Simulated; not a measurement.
# Rh3Ce, LDA with spin-orbit coupling: a self-consistent calculation at fixed positions

Program: an electronic-structure code (development build), plane waves with its own PAW datasets. The cell matches entry 1524497 of the Crystallography Open Database, at 1.028 times its volume per atom.

## Input

Lengths are in Å, energies in eV and positions fractional. Keys for the starting density, mixing and convergence are left out.

```yaml
crystal:
  lattice:
    - [4.0595286, 0.0, 0.0]
    - [0.0, 4.0595286, 0.0]
    - [0.0, 0.0, 4.0595286]
  atoms:
    - { symbol: Rh, position: [0.0, 0.5, 0.5], spin: 1, spin_axis: [0.0, 0.0, 1.0] }
    - { symbol: Rh, position: [0.5, 0.0, 0.5], spin: 1, spin_axis: [0.0, 0.0, 1.0] }
    - { symbol: Rh, position: [0.5, 0.5, 0.0], spin: 1, spin_axis: [0.0, 0.0, 1.0] }
    - { symbol: Ce, position: [0.0, 0.0, 0.0], spin: 1, spin_axis: [0.0, 0.0, 1.0] }
kpoints:
  mp_grid: { grid: [5, 5, 5], shift: [0.0, 0.0, 0.0] }
magnetization:
  noncollinear: true
  spin_orbit: true
scf:
  occupations: { method: fermi_dirac }
hamiltonian:
  pseudopotentials: { kind: paw_fr }
  xc: lda
basis:
  ecutwfc: 420
```

## Result

- Free energy: -25246.7480 eV per cell, -6311.6870 eV per atom (its zero depends on the PAW datasets)
- Energy extrapolated to zero smearing: -25246.6797 eV per cell
- Valence electrons: 63
- k-points at the start of the run: 18
- Spin: spinor wavefunctions, with every site's spin moment under 0.01 μB

Electrons near each atom are the smooth valence density's integral over a sphere (radii in Å: Rh 1.40, Ce 1.40). The spheres may overlap, only waves up to 11 Å⁻¹ are summed, and the values aren't ionic charges.

| Atom | Electrons |
|---|---|
| Rh 1 | 16.29 |
| Rh 2 | 16.29 |
| Rh 3 | 16.29 |
| Ce 4 | 9.65 |

Long-wave Fourier components of the smooth valence density, as its integral over the cell times exp(-iG·r), in electrons:

| h k l | d, Å | Re | Im |
|---|---|---|---|
| 0 0 1 | 4.059 | -6.15 | 0.00 |
| 0 1 0 | 4.059 | -6.15 | 0.00 |
| 1 0 0 | 4.059 | -6.15 | 0.00 |
| 0 1 1 | 2.870 | -6.08 | 0.00 |
| 0 1 -1 | 2.870 | -6.08 | 0.00 |
| 1 0 1 | 2.870 | -6.08 | 0.00 |
| 1 0 -1 | 2.870 | -6.08 | 0.00 |
| 1 1 0 | 2.870 | -6.08 | 0.00 |
| 1 -1 0 | 2.870 | -6.08 | 0.00 |
| 1 1 1 | 2.344 | 27.4 | 0.00 |
| 1 1 -1 | 2.344 | 27.4 | 0.00 |
| 1 -1 1 | 2.344 | 27.4 | 0.00 |
| 1 -1 -1 | 2.344 | 27.4 | 0.00 |
| 0 0 2 | 2.030 | 21.9 | 0.00 |

This state isn't known to be the ground state. An open f shell has many self-consistent states, and a run often ends in a higher one.
